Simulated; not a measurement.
# V2O8Cs4Na2, a composed functional: a self-consistent calculation at fixed positions

Program: an electronic-structure code (development build), plane waves with its own PAW datasets. The cell is a slab in vacuum. It was generated, and needn't be a real material.

## Input

Lengths are in Å, energies in eV and positions fractional. Keys for the starting density, mixing and convergence are left out.

```yaml
crystal:
  lattice:
    - [14.155581, 0.0, 0.0]
    - [-0.591172, 8.365404, 0.0]
    - [0.0, 0.0, 19.0158239]
  atoms:
    - { symbol: V, position: [0.866956, 0.238491, 0.4704334] }
    - { symbol: V, position: [0.531442, 0.747508, 0.53068649] }
    - { symbol: O, position: [0.87363, 0.460089, 0.47412415] }
    - { symbol: O, position: [0.524076, 0.538626, 0.52851813] }
    - { symbol: Cs, position: [0.067158, 0.498483, 0.54574326] }
    - { symbol: Cs, position: [0.33252, 0.490726, 0.45828914] }
    - { symbol: O, position: [0.976192, 0.181444, 0.50970649] }
    - { symbol: O, position: [0.43226, 0.816381, 0.49150591] }
    - { symbol: Na, position: [0.095427, 0.013708, 0.55300385] }
    - { symbol: Na, position: [0.306302, 0.968259, 0.44699615] }
    - { symbol: O, position: [0.627479, 0.829177, 0.48472087] }
    - { symbol: O, position: [0.255321, 0.155763, 0.53392279] }
    - { symbol: O, position: [0.764579, 0.153223, 0.52293331] }
    - { symbol: O, position: [0.141807, 0.822419, 0.47287037] }
    - { symbol: Cs, position: [0.880057, 0.819629, 0.47755522] }
    - { symbol: Cs, position: [0.514667, 0.169041, 0.52680422] }
kpoints:
  mp_grid: { grid: [2, 2, 1], shift: [0.5, 0.0, 0.0] }
magnetization:
  spin_polarized: false
scf:
  occupations: { method: fermi_dirac }
  lower_state_search: "off"
hamiltonian:
  pseudopotentials: { kind: paw }
  xc: { exchange: r2scan, correlation: pbe }
efield:
  axis: 3
  dipole_correction: true
  amplitude: 0.056
basis:
  ecutwfc: 500
```

## Result

- Free energy: -36100.3750 eV per cell, -2256.2734 eV per atom (its zero depends on the PAW datasets)
- Energy extrapolated to zero smearing: -36100.1329 eV per cell
- Valence electrons: 128
- k-points at the start of the run: 2
- Spin: not polarised

Electrons near each atom are the smooth valence density's integral over a sphere (radii in Å: V 1.40, O 0.95, Cs 1.40, Na 1.40). The spheres may overlap, only waves up to 11 Å⁻¹ are summed, and the values aren't ionic charges.

| Atom | Electrons |
|---|---|
| V 1 | 12.83 |
| V 2 | 13.77 |
| O 3 | 5.57 |
| O 4 | 5.65 |
| Cs 5 | 6.69 |
| Cs 6 | 6.69 |
| O 7 | 5.62 |
| O 8 | 5.69 |
| Na 9 | 8.23 |
| Na 10 | 8.20 |
| O 11 | 5.63 |
| O 12 | 5.41 |
| O 13 | 5.53 |
| O 14 | 5.42 |
| Cs 15 | 6.69 |
| Cs 16 | 6.68 |

Long-wave Fourier components of the smooth valence density, as its integral over the cell times exp(-iG·r), in electrons:

| h k l | d, Å | Re | Im |
|---|---|---|---|
| 0 0 1 | 19.016 | -123 | 1.20 |
| 1 0 0 | 14.120 | 0.37 | -2.36 |
| 1 0 1 | 11.337 | 0.30 | 0.44 |
| 1 0 -1 | 11.337 | -0.49 | 2.53 |
| 0 0 2 | 9.508 | 111 | -2.20 |
| 0 1 0 | 8.365 | 14.8 | 1.37 |
| 1 0 2 | 7.887 | -1.44 | 3.21 |
| 1 0 -2 | 7.887 | 0.15 | -1.32 |
| 0 1 1 | 7.657 | -12.5 | -1.16 |
| 0 1 -1 | 7.657 | -16.3 | -1.68 |
| 1 -1 0 | 7.431 | -5.12 | 16.6 |
| 2 0 0 | 7.060 | 16.1 | 11.0 |
| 1 1 0 | 6.984 | 9.91 | -28.6 |
| 1 -1 1 | 6.921 | 3.86 | -12.3 |

This state isn't known to be the ground state.
